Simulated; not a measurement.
# Tl3Pd3Gd3, PBE: a self-consistent calculation at fixed positions

Program: an electronic-structure code (development build), plane waves with its own PAW datasets. The cell is strained, with displaced atoms. It was generated, and needn't be a real material.

## Input

Lengths are in Å, energies in eV and positions fractional. Keys for the starting density, mixing and convergence are left out.

```yaml
crystal:
  lattice:
    - [3.885024, 6.734614, 0.011688]
    - [-3.88714, 6.735835, -0.008303]
    - [0.009799, 0.000958, 3.79529]
  atoms:
    - { symbol: Tl, position: [0.244221, 0.780801, 0.966418] }
    - { symbol: Tl, position: [0.756866, 0.024238, 0.084008] }
    - { symbol: Tl, position: [0.023319, 0.215964, 0.980365] }
    - { symbol: Pd, position: [0.035982, 0.008988, 0.472789] }
    - { symbol: Pd, position: [0.291491, 0.363682, 0.980978] }
    - { symbol: Pd, position: [0.635974, 0.681306, 0.021193] }
    - { symbol: Gd, position: [0.593374, 0.430584, 0.475732] }
    - { symbol: Gd, position: [0.419503, 0.007583, 0.425682] }
    - { symbol: Gd, position: [0.030321, 0.617858, 0.563006] }
kpoints:
  mp_grid: { grid: [3, 3, 5], shift: [0.0, 0.0, 0.0] }
magnetization:
  spin_polarized: true
scf:
  occupations: { method: fermi_dirac }
hamiltonian:
  pseudopotentials: { kind: paw }
  xc: pbe
basis:
  ecutwfc: 420
```

## Result

- Free energy: -83250.2923 eV per cell, -9250.0325 eV per atom (its zero depends on the PAW datasets)
- Energy extrapolated to zero smearing: -83250.1932 eV per cell
- Valence electrons: 147
- k-points at the start of the run: 23
- Spin: collinear
- Total spin moment of the cell: about 7.1 μB

Electrons near each atom are the smooth valence density's integral over a sphere (radii in Å: Tl 1.40, Pd 1.40, Gd 1.40). The spheres may overlap, only waves up to 11 Å⁻¹ are summed, and the values aren't ionic charges. The spin moments are the program's own, from other spheres that don't overlap.

| Atom | Electrons | Spin moment, μB |
|---|---|---|
| Tl 1 | 11.67 | 0.01 |
| Tl 2 | 11.48 | 0.00 |
| Tl 3 | 11.65 | 0.00 |
| Pd 4 | 17.86 | 0.01 |
| Pd 5 | 17.38 | 0.01 |
| Pd 6 | 17.36 | 0.00 |
| Gd 7 | 15.72 | -6.91 |
| Gd 8 | 15.80 | 6.90 |
| Gd 9 | 15.80 | 6.87 |

Long-wave Fourier components of the smooth valence density, as its integral over the cell times exp(-iG·r), in electrons:

| h k l | d, Å | Re | Im |
|---|---|---|---|
| 1 1 0 | 6.735 | 5.94 | -4.62 |
| 0 1 0 | 6.733 | 4.30 | 3.14 |
| 1 0 0 | 6.731 | 1.60 | -10.7 |
| 1 2 0 | 3.889 | 13.2 | -13.1 |
| 2 1 0 | 3.887 | 20.4 | 16.6 |
| 1 -1 0 | 3.886 | 18.0 | -1.35 |
| 0 0 1 | 3.795 | 3.25 | -6.69 |
| 2 2 0 | 3.368 | 4.56 | -14.8 |
| 0 2 0 | 3.366 | 15.4 | -4.84 |
| 2 0 0 | 3.365 | 11.6 | -19.1 |
| 1 0 1 | 3.313 | -0.43 | 8.44 |
| 0 1 -1 | 3.312 | -5.96 | 12.1 |
| 1 1 1 | 3.307 | -15.0 | -3.06 |
| 1 1 -1 | 3.306 | -6.23 | -0.99 |

This state isn't known to be the ground state.
